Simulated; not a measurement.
# K2Al2O8, PBE: a self-consistent calculation at fixed positions

Program: an electronic-structure code (development build), plane waves with its own PAW datasets. The cell is a known structure type with other elements put in, then strained and with its atoms displaced. It was generated, and needn't be a real material.

## Input

Lengths are in Å, energies in eV and positions fractional. Keys for the starting density, mixing and convergence are left out.

```yaml
crystal:
  lattice:
    - [4.996162, 0.074709, -8.7e-05]
    - [0.074709, 4.908461, -0.015379]
    - [-0.000107, -0.018798, 6.0379]
  atoms:
    - { symbol: K, position: [0.978721, 0.484547, 0.519453] }
    - { symbol: K, position: [0.496957, 0.004864, 0.469837] }
    - { symbol: Al, position: [0.000978, 0.007488, 0.999471] }
    - { symbol: Al, position: [0.491135, 0.494259, 0.023609] }
    - { symbol: O, position: [0.314173, 0.819145, 0.019138] }
    - { symbol: O, position: [0.201342, 0.302861, 0.98125] }
    - { symbol: O, position: [0.711196, 0.182426, 0.990467] }
    - { symbol: O, position: [0.785834, 0.700301, 0.998094] }
    - { symbol: O, position: [0.99217, 0.024277, 0.284904] }
    - { symbol: O, position: [0.50415, 0.494117, 0.723114] }
    - { symbol: O, position: [0.985639, 0.995809, 0.705648] }
    - { symbol: O, position: [0.487132, 0.482866, 0.27779] }
kpoints:
  mp_grid: { grid: [4, 4, 3], shift: [0.0, 0.5, 0.5] }
magnetization:
  spin_polarized: false
scf:
  occupations: { method: fermi_dirac }
  lower_state_search: "off"
hamiltonian:
  pseudopotentials: { kind: paw }
  xc: pbe
basis:
  ecutwfc: 420
```

## Result

- Free energy: -8678.7061 eV per cell, -723.2255 eV per atom (its zero depends on the PAW datasets)
- Energy extrapolated to zero smearing: -8678.4483 eV per cell
- Valence electrons: 72
- k-points at the start of the run: 24
- Spin: not polarised

Electrons near each atom are the smooth valence density's integral over a sphere (radii in Å: K 1.40, Al 1.40, O 0.95). The spheres may overlap, only waves up to 11 Å⁻¹ are summed, and the values aren't ionic charges.

| Atom | Electrons |
|---|---|
| K 1 | 7.87 |
| K 2 | 7.87 |
| Al 3 | 5.83 |
| Al 4 | 6.13 |
| O 5 | 5.56 |
| O 6 | 5.57 |
| O 7 | 5.58 |
| O 8 | 5.50 |
| O 9 | 5.49 |
| O 10 | 5.42 |
| O 11 | 5.46 |
| O 12 | 5.63 |

Long-wave Fourier components of the smooth valence density, as its integral over the cell times exp(-iG·r), in electrons:

| h k l | d, Å | Re | Im |
|---|---|---|---|
| 0 0 1 | 6.038 | 6.59 | -0.51 |
| 1 0 0 | 4.994 | -0.68 | 1.52 |
| 0 1 0 | 4.907 | 1.04 | -2.49 |
| 1 0 1 | 3.849 | -2.49 | 1.86 |
| 1 0 -1 | 3.848 | -0.08 | -2.90 |
| 0 1 -1 | 3.820 | 0.19 | 3.00 |
| 0 1 1 | 3.796 | 0.41 | -1.09 |
| 1 1 0 | 3.554 | 7.04 | -1.08 |
| 1 -1 0 | 3.449 | 7.84 | 1.54 |
| 1 1 -1 | 3.069 | 5.60 | 0.63 |
| 1 1 1 | 3.057 | 4.40 | -0.39 |
| 0 0 2 | 3.019 | 12.0 | 0.71 |
| 1 -1 1 | 3.000 | 6.27 | 2.15 |
| 1 -1 -1 | 2.989 | 5.47 | 0.41 |

This state isn't known to be the ground state.
